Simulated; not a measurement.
# Sr2BeO4, a composed functional: a self-consistent calculation at fixed positions

Program: an electronic-structure code (development build), plane waves with its own PAW datasets. The cell is a known structure type with other elements put in, then strained and with its atoms displaced. It was generated, and needn't be a real material.

## Input

Lengths are in Å, energies in eV and positions fractional. Keys for the starting density, mixing and convergence are left out.

```yaml
crystal:
  lattice:
    - [-0.016819, 3.852461, 0.009716]
    - [3.82853, -0.016819, 0.038391]
    - [1.842869, 1.901881, -6.195277]
  atoms:
    - { symbol: Sr, position: [0.358263, 0.34932, 0.330061] }
    - { symbol: Sr, position: [0.680693, 0.649821, 0.69864] }
    - { symbol: Be, position: [0.003554, 0.008794, 0.985402] }
    - { symbol: O, position: [0.511068, 0.023974, 0.989451] }
    - { symbol: O, position: [0.005932, 0.497378, 0.9941] }
    - { symbol: O, position: [0.200627, 0.186154, 0.653505] }
    - { symbol: O, position: [0.811475, 0.830675, 0.320214] }
kpoints:
  mp_grid: { grid: [5, 5, 3], shift: [0.0, 0.0, 0.0] }
magnetization:
  spin_polarized: false
scf:
  occupations: { method: fermi_dirac }
  lower_state_search: "off"
hamiltonian:
  pseudopotentials: { kind: paw }
  xc: { exchange: { pbe: 0.44, b88: 0.56 }, correlation: vwn5 }
basis:
  ecutwfc: 420
```

## Result

- Free energy: -9593.8765 eV per cell, -1370.5538 eV per atom (its zero depends on the PAW datasets)
- Energy extrapolated to zero smearing: -9593.7457 eV per cell
- Valence electrons: 46
- k-points at the start of the run: 38
- Spin: not polarised

Electrons near each atom are the smooth valence density's integral over a sphere (radii in Å: Sr 1.40, Be 1.31, O 0.95). The spheres may overlap, only waves up to 11 Å⁻¹ are summed, and the values aren't ionic charges.

| Atom | Electrons |
|---|---|
| Sr 1 | 8.35 |
| Sr 2 | 8.14 |
| Be 3 | 2.17 |
| O 4 | 5.55 |
| O 5 | 5.55 |
| O 6 | 5.70 |
| O 7 | 5.59 |

Long-wave Fourier components of the smooth valence density, as its integral over the cell times exp(-iG·r), in electrons:

| h k l | d, Å | Re | Im |
|---|---|---|---|
| 0 0 1 | 6.218 | 0.68 | 0.79 |
| 1 0 0 | 3.685 | -1.94 | 0.73 |
| 0 1 0 | 3.679 | -1.71 | -1.16 |
| 1 0 1 | 3.674 | 0.86 | 1.78 |
| 0 1 1 | 3.638 | 0.54 | 0.04 |
| 0 0 2 | 3.109 | -1.57 | 1.43 |
| 0 1 -1 | 2.841 | 0.11 | 1.06 |
| 1 0 -1 | 2.829 | 0.48 | 0.97 |
| 1 0 2 | 2.815 | -0.11 | -3.66 |
| 0 1 2 | 2.784 | 0.09 | -2.86 |
| 1 -1 0 | 2.727 | 8.73 | -1.01 |
| 1 1 1 | 2.703 | 8.33 | -1.21 |
| 1 -1 1 | 2.508 | -13.3 | -0.27 |
| 1 1 0 | 2.496 | -15.7 | 1.74 |

This state isn't known to be the ground state.
